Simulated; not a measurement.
# F6Rb2Co, r2SCAN: a self-consistent calculation at fixed positions

Program: an electronic-structure code (development build), plane waves with its own PAW datasets. The cell is strained, with displaced atoms. It was generated, and needn't be a real material.

## Input

Lengths are in Å, energies in eV and positions fractional. Keys for the starting density, mixing and convergence are left out.

```yaml
crystal:
  lattice:
    - [-0.165785, 4.253896, 4.23765]
    - [4.141838, -0.040947, 4.112812]
    - [4.152067, 4.139287, -0.051176]
  atoms:
    - { symbol: F, position: [0.842199, 0.227575, 0.140703] }
    - { symbol: F, position: [0.204505, 0.835473, 0.184956] }
    - { symbol: F, position: [0.181988, 0.81025, 0.794413] }
    - { symbol: F, position: [0.765717, 0.184872, 0.843223] }
    - { symbol: F, position: [0.188023, 0.204298, 0.830156] }
    - { symbol: F, position: [0.794447, 0.800196, 0.179394] }
    - { symbol: Rb, position: [0.209612, 0.272763, 0.230908] }
    - { symbol: Rb, position: [0.730409, 0.778851, 0.743157] }
    - { symbol: Co, position: [0.004516, 0.994746, 0.024337] }
kpoints:
  mp_grid: { grid: [4, 4, 4], shift: [0.5, 0.0, 0.5] }
magnetization:
  spin_polarized: false
scf:
  occupations: { method: cold, width: 0.0127 }
  lower_state_search: "off"
hamiltonian:
  pseudopotentials: { kind: paw }
  xc: r2scan
basis:
  ecutwfc: 500
```

## Result

- Free energy: -16547.1211 eV per cell, -1838.5690 eV per atom (its zero depends on the PAW datasets)
- Energy extrapolated to zero smearing: -16547.1206 eV per cell
- Valence electrons: 77
- k-points at the start of the run: 32
- Spin: not polarised

Electrons near each atom are the smooth valence density's integral over a sphere (radii in Å: F 0.96, Rb 1.40, Co 1.39). The spheres may overlap, only waves up to 11 Å⁻¹ are summed, and the values aren't ionic charges.

| Atom | Electrons |
|---|---|
| F 1 | 7.00 |
| F 2 | 6.97 |
| F 3 | 6.76 |
| F 4 | 6.77 |
| F 5 | 6.87 |
| F 6 | 6.80 |
| Rb 7 | 7.48 |
| Rb 8 | 7.47 |
| Co 9 | 22.26 |

Long-wave Fourier components of the smooth valence density, as its integral over the cell times exp(-iG·r), in electrons:

| h k l | d, Å | Re | Im |
|---|---|---|---|
| 1 0 0 | 5.024 | 28.5 | -0.24 |
| 0 0 1 | 4.846 | 32.7 | -1.54 |
| 0 1 0 | 4.829 | 27.7 | -0.39 |
| 1 1 1 | 4.768 | 20.6 | -2.20 |
| 0 1 1 | 4.225 | 17.9 | -3.95 |
| 1 0 1 | 4.215 | 17.7 | -3.73 |
| 1 1 0 | 4.198 | 16.2 | -2.61 |
| 1 0 -1 | 3.041 | 17.5 | 5.39 |
| 1 -1 0 | 3.039 | 14.7 | 1.20 |
| 2 1 1 | 2.999 | 10.7 | -1.43 |
| 0 1 -1 | 2.950 | 16.0 | -3.40 |
| 1 1 2 | 2.931 | 13.7 | -2.79 |
| 1 2 1 | 2.918 | 11.2 | -2.03 |
| 1 -1 -1 | 2.606 | 8.34 | 3.48 |

This state isn't known to be the ground state.
